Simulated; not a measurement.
# RhNb3N, a composed functional: a self-consistent calculation at fixed positions

Program: an electronic-structure code (development build), plane waves with its own PAW datasets. The cell is a known structure type with other elements put in, then strained and with its atoms displaced. It was generated, and needn't be a real material.

## Input

Lengths are in Å, energies in eV and positions fractional. Keys for the starting density, mixing and convergence are left out.

```yaml
crystal:
  lattice:
    - [4.123151, 0.04797, 0.027869]
    - [0.04797, 3.888834, 0.019537]
    - [0.027869, 0.019537, 3.95676]
  atoms:
    - { symbol: Rh, position: [0.996908, 0.983481, 0.977088], spin: 1.0 }
    - { symbol: Nb, position: [0.017176, 0.479599, 0.509891], spin: -1.0 }
    - { symbol: Nb, position: [0.496137, 0.001342, 0.517292], spin: 1.0 }
    - { symbol: Nb, position: [0.49957, 0.501327, 0.00849], spin: -1.0 }
    - { symbol: "N", position: [0.482588, 0.52106, 0.495876] }
kpoints:
  mp_grid: { grid: [3, 3, 3], shift: [0, 0, 0] }
magnetization:
  spin_polarized: true
scf:
  occupations: { method: fermi_dirac, width: 0.0132 }
hamiltonian:
  pseudopotentials: { kind: paw }
  xc:
    exchange: hjs_pbesol
    correlation: pbesol
    exx: { coeff: 0.242, omega: 0.178 }
basis:
  ecutwfc: 420
```

## Result

The hybrid ran on the mesh above. Its free energy and density were then corrected to a 5×5×5 mesh, by adding the change that a PBEsol run showed between the two meshes.

- Free energy: -20277.1173 eV per cell, -4055.4235 eV per atom (its zero depends on the PAW datasets)
- Valence electrons: 61
- k-points at the start of the run: 14
- Spin: collinear
- Total spin moment of the cell: about 0.1 μB

Electrons near each atom are the smooth valence density's integral over a sphere (radii in Å: Rh 1.40, Nb 1.40, N 1.02). The spheres may overlap, only waves up to 11 Å⁻¹ are summed, and the values aren't ionic charges. The spin moments are the program's own, from other spheres that don't overlap.

| Atom | Electrons | Spin moment, μB |
|---|---|---|
| Rh 1 | 16.66 | 0.00 |
| Nb 2 | 12.01 | -0.01 |
| Nb 3 | 12.29 | -0.01 |
| Nb 4 | 12.15 | -0.02 |
| N 5 | 5.69 | 0.00 |

Long-wave Fourier components of the smooth valence density, as its integral over the cell times exp(-iG·r), in electrons:

| h k l | d, Å | Re | Im |
|---|---|---|---|
| 1 0 0 | 4.122 | 0.14 | -1.41 |
| 0 0 1 | 3.956 | 0.18 | 2.80 |
| 0 1 0 | 3.888 | 0.34 | 0.74 |
| 1 0 1 | 2.874 | 7.05 | 3.03 |
| 1 1 0 | 2.863 | 7.02 | 0.93 |
| 1 0 -1 | 2.835 | 6.97 | -0.21 |
| 1 -1 0 | 2.795 | 7.06 | 1.26 |
| 0 1 1 | 2.787 | 6.65 | 3.66 |
| 0 1 -1 | 2.760 | 6.79 | -0.64 |
| 1 1 1 | 2.338 | 19.8 | 1.22 |
| 1 1 -1 | 2.301 | 19.5 | 1.15 |
| 1 -1 1 | 2.285 | 19.2 | -2.15 |
| 1 -1 -1 | 2.280 | 19.0 | -2.22 |
| 2 0 0 | 2.061 | 20.7 | 0.13 |

This state isn't known to be the ground state.
